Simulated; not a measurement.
# LuS2Cs, r2SCAN: a self-consistent calculation at fixed positions

Program: an electronic-structure code (development build), plane waves with its own PAW datasets. The cell is a known structure type with other elements put in, at an estimated volume, with no exact symmetry. It was generated, and needn't be a real material.

## Input

Lengths are in Å, energies in eV and positions fractional. Keys for the starting density, mixing and convergence are left out.

```yaml
crystal:
  lattice:
    - [1.98477427, 3.51105988, 0.03427188]
    - [-1.96536185, 3.49985169, -0.02294393]
    - [0.1026662, -2.3244951, 7.54566918]
  atoms:
    - { symbol: Lu, position: [0.511263, 0.467108, 0.505671] }
    - { symbol: S, position: [0.171115, 0.257818, 0.701446] }
    - { symbol: S, position: [0.74947, 0.752473, 0.303755] }
    - { symbol: Cs, position: [0.960845, 0.014437, 0.999358] }
kpoints:
  mp_grid: { grid: [5, 5, 3], shift: [0.5, 0.0, 0.5] }
magnetization:
  spin_polarized: false
scf:
  occupations: { method: fermi_dirac }
  lower_state_search: "off"
hamiltonian:
  pseudopotentials: { kind: paw }
  xc: r2scan
basis:
  ecutwfc: 500
```

## Result

- Free energy: -22249.1837 eV per cell, -5562.2959 eV per atom (its zero depends on the PAW datasets)
- Energy extrapolated to zero smearing: -22249.1837 eV per cell
- Valence electrons: 46
- k-points at the start of the run: 38
- Spin: not polarised

Electrons near each atom are the smooth valence density's integral over a sphere (radii in Å: Lu 1.40, S 1.32, Cs 1.40). The spheres may overlap, only waves up to 11 Å⁻¹ are summed, and the values aren't ionic charges.

| Atom | Electrons |
|---|---|
| Lu 1 | 22.78 |
| S 2 | 5.46 |
| S 3 | 5.43 |
| Cs 4 | 6.76 |

Long-wave Fourier components of the smooth valence density, as its integral over the cell times exp(-iG·r), in electrons:

| h k l | d, Å | Re | Im |
|---|---|---|---|
| 0 0 1 | 7.547 | -19.2 | 0.89 |
| 0 0 2 | 3.773 | 17.5 | -1.13 |
| 1 1 -1 | 3.462 | -13.8 | -2.41 |
| 1 0 0 | 3.423 | -13.0 | 2.64 |
| 0 1 0 | 3.382 | -14.2 | -4.09 |
| 1 1 0 | 3.352 | 15.5 | 1.67 |
| 0 1 -1 | 3.307 | 15.1 | 4.12 |
| 1 0 -1 | 3.275 | 15.4 | -1.45 |
| 1 0 1 | 2.981 | 24.3 | -0.02 |
| 1 1 -2 | 2.976 | 24.4 | 5.17 |
| 0 1 1 | 2.905 | 24.3 | 2.37 |
| 1 1 1 | 2.776 | -11.4 | -0.75 |
| 0 1 -2 | 2.767 | -10.4 | -4.76 |
| 1 0 -2 | 2.709 | -12.2 | 1.06 |

This state isn't known to be the ground state.
